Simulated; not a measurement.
# Ir8Se8, PBE: a self-consistent calculation at fixed positions

Program: an electronic-structure code (development build), plane waves with its own PAW datasets. The cell is a known structure type with other elements put in, then strained and with its atoms displaced. It was generated, and needn't be a real material.

## Input

Lengths are in Å, energies in eV and positions fractional. Keys for the starting density, mixing and convergence are left out.

```yaml
crystal:
  lattice:
    - [5.050969, 4.479805, 0.113611]
    - [4.969202, -4.39259, 0.074747]
    - [1.768905, -0.019307, -8.873109]
  atoms:
    - { symbol: Ir, position: [0.791031, 0.202766, 0.959679] }
    - { symbol: Ir, position: [0.800131, 0.209248, 0.546338] }
    - { symbol: Ir, position: [0.197385, 0.78493, 0.054648] }
    - { symbol: Ir, position: [0.210721, 0.777998, 0.445917] }
    - { symbol: Ir, position: [0.431581, 0.245204, 0.874831] }
    - { symbol: Ir, position: [0.766121, 0.554972, 0.631905] }
    - { symbol: Ir, position: [0.565193, 0.75922, 0.133055] }
    - { symbol: Ir, position: [0.257337, 0.445417, 0.364289] }
    - { symbol: Se, position: [0.941609, 0.058517, 0.749257] }
    - { symbol: Se, position: [0.056127, 0.94862, 0.255242] }
    - { symbol: Se, position: [0.456642, 0.541041, 0.753528] }
    - { symbol: Se, position: [0.556482, 0.434808, 0.240912] }
    - { symbol: Se, position: [0.485485, 0.108008, 0.668606] }
    - { symbol: Se, position: [0.907248, 0.504612, 0.838339] }
    - { symbol: Se, position: [0.510849, 0.904812, 0.335752] }
    - { symbol: Se, position: [0.113513, 0.495871, 0.15295] }
kpoints:
  mp_grid: { grid: [3, 3, 2], shift: [0.0, 0.5, 0.5] }
magnetization:
  spin_polarized: false
scf:
  occupations: { method: fermi_dirac }
  lower_state_search: "off"
hamiltonian:
  pseudopotentials: { kind: paw }
  xc: pbe
basis:
  ecutwfc: 420
```

## Result

- Free energy: -139220.6475 eV per cell, -8701.2905 eV per atom (its zero depends on the PAW datasets)
- Energy extrapolated to zero smearing: -139220.4306 eV per cell
- Valence electrons: 264
- k-points at the start of the run: 9
- Spin: not polarised

Electrons near each atom are the smooth valence density's integral over a sphere (radii in Å: Ir 1.40, Se 1.40). The spheres may overlap, only waves up to 11 Å⁻¹ are summed, and the values aren't ionic charges.

| Atom | Electrons |
|---|---|
| Ir 1 | 15.92 |
| Ir 2 | 15.99 |
| Ir 3 | 16.19 |
| Ir 4 | 16.12 |
| Ir 5 | 16.31 |
| Ir 6 | 16.20 |
| Ir 7 | 16.15 |
| Ir 8 | 16.30 |
| Se 9 | 15.30 |
| Se 10 | 15.34 |
| Se 11 | 15.63 |
| Se 12 | 15.51 |
| Se 13 | 15.37 |
| Se 14 | 15.40 |
| Se 15 | 15.40 |
| Se 16 | 15.68 |

Long-wave Fourier components of the smooth valence density, as its integral over the cell times exp(-iG·r), in electrons:

| h k l | d, Å | Re | Im |
|---|---|---|---|
| 0 0 1 | 8.905 | 2.93 | -2.19 |
| 1 0 0 | 6.659 | -15.9 | -0.80 |
| 0 1 0 | 6.534 | -18.6 | -2.99 |
| 1 0 1 | 5.650 | -36.6 | 1.61 |
| 0 1 1 | 5.607 | 36.6 | -2.48 |
| 1 0 -1 | 5.064 | 48.2 | -2.71 |
| 0 1 -1 | 4.983 | -51.3 | 0.80 |
| 1 1 0 | 4.931 | 41.8 | 5.68 |
| 1 1 1 | 4.679 | 1.27 | -0.70 |
| 0 0 2 | 4.452 | -37.6 | -1.31 |
| 1 -1 0 | 4.436 | -27.0 | -0.15 |
| 1 1 -1 | 4.022 | -4.17 | 6.32 |
| 1 -1 -1 | 3.983 | -22.0 | -1.24 |
| 1 -1 1 | 3.958 | 23.4 | 1.51 |

This state isn't known to be the ground state.
